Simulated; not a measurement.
# K4Ag2Sb2, r2SCAN: a self-consistent calculation at fixed positions

Program: an electronic-structure code (development build), plane waves with its own PAW datasets. The cell is strained, with displaced atoms. It was generated, and needn't be a real material.

## Input

Lengths are in Å, energies in eV and positions fractional. Keys for the starting density, mixing and convergence are left out.

```yaml
crystal:
  lattice:
    - [4.963114, 4.037845, -0.165267]
    - [5.061817, -4.162147, 0.086319]
    - [0.04749, 0.190586, -6.16544]
  atoms:
    - { symbol: K, position: [0.68333, 0.944024, 0.767162] }
    - { symbol: K, position: [0.313013, 0.026765, 0.24911] }
    - { symbol: K, position: [0.970629, 0.664645, 0.21982] }
    - { symbol: K, position: [0.020855, 0.353349, 0.746187] }
    - { symbol: Ag, position: [0.494176, 0.507439, 0.989559] }
    - { symbol: Ag, position: [0.491254, 0.489623, 0.494434] }
    - { symbol: Sb, position: [0.233344, 0.766083, 0.754916] }
    - { symbol: Sb, position: [0.762958, 0.221704, 0.250725] }
kpoints:
  mp_grid: { grid: [3, 3, 3], shift: [0.5, 0.5, 0.0] }
magnetization:
  spin_polarized: false
scf:
  occupations: { method: methfessel_paxton, width: 0.2356 }
  lower_state_search: "off"
hamiltonian:
  pseudopotentials: { kind: paw }
  xc: r2scan
basis:
  ecutwfc: 500
```

## Result

- Free energy: -34379.6467 eV per cell, -4297.4558 eV per atom (its zero depends on the PAW datasets)
- Energy extrapolated to zero smearing: -34379.6467 eV per cell
- Valence electrons: 104
- k-points at the start of the run: 14
- Spin: not polarised

Electrons near each atom are the smooth valence density's integral over a sphere (radii in Å: K 1.40, Ag 1.40, Sb 1.40). The spheres may overlap, only waves up to 11 Å⁻¹ are summed, and the values aren't ionic charges.

| Atom | Electrons |
|---|---|
| K 1 | 7.86 |
| K 2 | 7.85 |
| K 3 | 7.86 |
| K 4 | 7.86 |
| Ag 5 | 18.06 |
| Ag 6 | 18.14 |
| Sb 7 | 13.27 |
| Sb 8 | 13.22 |

Long-wave Fourier components of the smooth valence density, as the integral over the cell of the density times exp(-iG·r), in electrons:

| h k l | d, Å | Re | Im |
|---|---|---|---|
| 0 1 0 | 6.420 | -24.6 | 1.64 |
| 1 0 0 | 6.263 | -22.9 | -1.21 |
| 0 0 1 | 6.156 | 2.41 | 0.60 |
| 1 1 0 | 5.011 | 38.9 | 2.40 |
| 0 1 -1 | 4.530 | 16.1 | 6.02 |
| 1 0 1 | 4.523 | 14.2 | 0.59 |
| 0 1 1 | 4.362 | -15.4 | 1.20 |
| 1 0 -1 | 4.269 | -12.1 | 0.88 |
| 1 -1 0 | 4.093 | 1.13 | 1.40 |
| 1 1 1 | 3.918 | -0.36 | -1.29 |
| 1 1 -1 | 3.855 | -1.09 | 0.28 |
| 1 -1 1 | 3.510 | -17.5 | 1.00 |
| 1 -1 -1 | 3.315 | 15.5 | 0.38 |
| 0 2 0 | 3.210 | 13.5 | 1.24 |

This state isn't known to be the ground state.
